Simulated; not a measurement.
# CaTiO3, PBE0: a self-consistent calculation at fixed positions

Program: an electronic-structure code (development build), plane waves with its own PAW datasets. The cell is strained, with displaced atoms. It was generated, and needn't be a real material.

## Input

Lengths are in Å, energies in eV and positions fractional. Keys for the starting density, mixing and convergence are left out.

```yaml
crystal:
  lattice:
    - [3.885183, 0.002907, 0.040195]
    - [0.002907, 3.924529, 0.020268]
    - [0.040195, 0.020268, 3.867652]
  atoms:
    - { symbol: Ca, position: [0.017937, 0.005626, 0.000935] }
    - { symbol: Ti, position: [0.467164, 0.503457, 0.520599] }
    - { symbol: O, position: [0.529356, 0.472759, 0.977946] }
    - { symbol: O, position: [0.009983, 0.514697, 0.493626] }
    - { symbol: O, position: [0.471984, 0.012335, 0.519226] }
kpoints:
  mp_grid: { grid: [3, 3, 3], shift: [0, 0, 0] }
magnetization:
  spin_polarized: false
scf:
  occupations: { method: fermi_dirac, width: 0.0882 }
hamiltonian:
  pseudopotentials: { kind: paw }
  xc: pbe0
basis:
  ecutwfc: 420
```

## Result

The hybrid ran on the mesh above. Its free energy and density were then corrected to a 5×5×5 mesh, by adding the change that a PBE run showed between the two meshes.

- Free energy: -6027.2157 eV per cell, -1205.4431 eV per atom (its zero depends on the PAW datasets)
- Valence electrons: 40
- k-points at the start of the run: 14
- Spin: not polarised

Electrons near each atom are the smooth valence density's integral over a sphere (radii in Å: Ca 1.40, Ti 1.40, O 0.95). The spheres may overlap, only waves up to 11 Å⁻¹ are summed, and the values aren't ionic charges.

| Atom | Electrons |
|---|---|
| Ca 1 | 8.30 |
| Ti 2 | 12.34 |
| O 3 | 5.80 |
| O 4 | 5.80 |
| O 5 | 5.78 |

Long-wave Fourier components of the smooth valence density, as its integral over the cell times exp(-iG·r), in electrons:

| h k l | d, Å | Re | Im |
|---|---|---|---|
| 0 1 0 | 3.924 | -6.84 | -0.88 |
| 1 0 0 | 3.885 | -6.63 | -2.81 |
| 0 0 1 | 3.867 | -6.85 | 2.21 |
| 1 0 1 | 2.769 | 7.47 | 0.43 |
| 0 1 1 | 2.769 | 7.73 | -1.93 |
| 1 1 0 | 2.763 | 7.42 | 0.66 |
| 1 -1 0 | 2.759 | 7.18 | -1.60 |
| 0 1 -1 | 2.740 | 7.38 | -0.32 |
| 1 0 -1 | 2.713 | 7.07 | 4.70 |
| 1 1 1 | 2.272 | 9.42 | -1.01 |
| 1 -1 1 | 2.254 | 9.31 | -0.93 |
| 1 -1 -1 | 2.238 | 8.99 | -2.66 |
| 1 1 -1 | 2.225 | 9.27 | -2.75 |
| 0 2 0 | 1.962 | 16.7 | -0.46 |

This state isn't known to be the ground state.
